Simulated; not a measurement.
# Y2Sb2Ni2, a composed functional: a self-consistent calculation at fixed positions

Program: an electronic-structure code (development build), plane waves with its own PAW datasets. The cell is strained, with displaced atoms. It was generated, and needn't be a real material.

## Input

Lengths are in Å, energies in eV and positions fractional. Keys for the starting density, mixing and convergence are left out.

```yaml
crystal:
  lattice:
    - [-3.12734, -0.000632, 3.121825]
    - [3.110102, 0.035133, 3.104586]
    - [0.035765, 6.310979, 0.034501]
  atoms:
    - { symbol: "Y", position: [0.034268, 0.987894, 0.499791] }
    - { symbol: "Y", position: [0.503437, 0.49715, 0.008189] }
    - { symbol: Sb, position: [0.980692, 0.993485, 0.012738] }
    - { symbol: Sb, position: [0.466012, 0.525883, 0.49678] }
    - { symbol: Ni, position: [0.978465, 0.506948, 0.244419] }
    - { symbol: Ni, position: [0.511095, 0.993893, 0.751571] }
kpoints:
  mp_grid: { grid: [4, 4, 3], shift: [0.0, 0.5, 0.5] }
magnetization:
  spin_polarized: false
scf:
  occupations: { method: fermi_dirac }
  lower_state_search: "off"
hamiltonian:
  pseudopotentials: { kind: paw }
  xc: { exchange: { pbe: 0.59, b88: 0.41 }, correlation: pbe }
basis:
  ecutwfc: 420
```

## Result

- Free energy: -32385.4948 eV per cell, -5397.5825 eV per atom (its zero depends on the PAW datasets)
- Energy extrapolated to zero smearing: -32385.4892 eV per cell
- Valence electrons: 88
- k-points at the start of the run: 24
- Spin: not polarised

Electrons near each atom are the smooth valence density's integral over a sphere (radii in Å: Y 1.40, Sb 1.40, Ni 1.38). The spheres may overlap, only waves up to 11 Å⁻¹ are summed, and the values aren't ionic charges.

| Atom | Electrons |
|---|---|
| Y 1 | 9.10 |
| Y 2 | 9.08 |
| Sb 3 | 13.32 |
| Sb 4 | 13.34 |
| Ni 5 | 17.93 |
| Ni 6 | 17.82 |

Long-wave Fourier components of the smooth valence density, as the integral over the cell of the density times exp(-iG·r), in electrons:

| h k l | d, Å | Re | Im |
|---|---|---|---|
| 0 0 1 | 6.310 | 0.71 | -1.77 |
| 1 0 0 | 4.419 | -0.11 | 0.74 |
| 0 1 0 | 4.394 | 0.12 | 4.05 |
| 0 1 1 | 3.633 | 7.30 | 27.5 |
| 1 0 -1 | 3.620 | 6.82 | 34.8 |
| 1 0 1 | 3.619 | 8.93 | -24.7 |
| 0 1 -1 | 3.579 | 6.98 | -31.0 |
| 0 0 2 | 3.155 | 1.62 | -2.37 |
| 1 -1 0 | 3.119 | 0.92 | 1.33 |
| 1 1 0 | 3.113 | 1.40 | 0.32 |
| 1 -1 -1 | 2.809 | 3.84 | -0.04 |
| 1 1 1 | 2.804 | -2.18 | 0.37 |
| 1 -1 1 | 2.783 | -3.51 | -2.49 |
| 1 1 -1 | 2.780 | 0.79 | 2.66 |

This state isn't known to be the ground state. Spin polarisation was switched off, and a magnetic state may lie much lower.
